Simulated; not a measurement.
# Ge4Pt4Se3, PBE: a self-consistent calculation at fixed positions

Program: an electronic-structure code (development build), plane waves with its own PAW datasets. The cell is a crystal's, with a point defect. It was generated, and needn't be a real material.

## Input

Lengths are in Å, energies in eV and positions fractional. Keys for the starting density, mixing and convergence are left out.

```yaml
crystal:
  lattice:
    - [6.059673, -0.004613, 0.002881]
    - [-0.004657, 6.277903, 0.004163]
    - [0.00287, 0.004108, 6.033435]
  atoms:
    - { symbol: Ge, position: [0.372835, 0.170124, 0.635252] }
    - { symbol: Ge, position: [0.588021, 0.840246, 0.116757] }
    - { symbol: Ge, position: [0.105915, 0.110875, 0.079419] }
    - { symbol: Ge, position: [0.899977, 0.876461, 0.597833] }
    - { symbol: Pt, position: [0.023747, 0.716531, 0.995584] }
    - { symbol: Pt, position: [0.011667, 0.260546, 0.488974] }
    - { symbol: Pt, position: [0.466642, 0.752771, 0.510085] }
    - { symbol: Pt, position: [0.520962, 0.293194, 0.958636] }
    - { symbol: Se, position: [0.623762, 0.407613, 0.369055] }
    - { symbol: Se, position: [0.91446, 0.352803, 0.879659] }
    - { symbol: Se, position: [0.099557, 0.645902, 0.398055] }
kpoints:
  mp_grid: { grid: [3, 3, 3], shift: [0.0, 0.0, 0.5] }
magnetization:
  spin_polarized: true
scf:
  occupations: { method: fermi_dirac }
hamiltonian:
  pseudopotentials: { kind: paw }
  xc: pbe
total_charge: 1
basis:
  ecutwfc: 420
```

## Result

- Free energy: -83692.5490 eV per cell, -7608.4135 eV per atom (its zero depends on the PAW datasets)
- Energy extrapolated to zero smearing: -83692.4796 eV per cell
- Valence electrons: 175
- k-points at the start of the run: 14
- Spin: collinear, with every site's spin moment under 0.01 μB

Electrons near each atom are the smooth valence density's integral over a sphere (radii in Å: Ge 1.40, Pt 1.40, Se 1.40). The spheres may overlap, only waves up to 11 Å⁻¹ are summed, and the values aren't ionic charges.

| Atom | Electrons |
|---|---|
| Ge 1 | 13.06 |
| Ge 2 | 12.41 |
| Ge 3 | 12.90 |
| Ge 4 | 12.91 |
| Pt 5 | 16.92 |
| Pt 6 | 17.08 |
| Pt 7 | 16.93 |
| Pt 8 | 16.96 |
| Se 9 | 14.99 |
| Se 10 | 15.28 |
| Se 11 | 15.30 |

Long-wave Fourier components of the smooth valence density, as its integral over the cell times exp(-iG·r), in electrons:

| h k l | d, Å | Re | Im |
|---|---|---|---|
| 0 1 0 | 6.278 | -6.38 | -7.46 |
| 1 0 0 | 6.060 | 14.5 | 1.47 |
| 0 0 1 | 6.033 | -9.50 | -2.53 |
| 1 -1 0 | 4.363 | -1.88 | -11.9 |
| 1 1 0 | 4.357 | -0.63 | -4.96 |
| 0 1 1 | 4.353 | 19.2 | -2.67 |
| 0 1 -1 | 4.347 | -11.0 | -16.6 |
| 1 0 1 | 4.278 | 4.67 | 11.1 |
| 1 0 -1 | 4.274 | 4.50 | 1.84 |
| 1 -1 -1 | 3.536 | -7.45 | -19.0 |
| 1 -1 1 | 3.535 | 3.47 | -17.2 |
| 1 1 1 | 3.535 | -11.0 | -0.45 |
| 1 1 -1 | 3.529 | 0.81 | 17.7 |
| 0 2 0 | 3.139 | -51.5 | 14.0 |

This state isn't known to be the ground state.
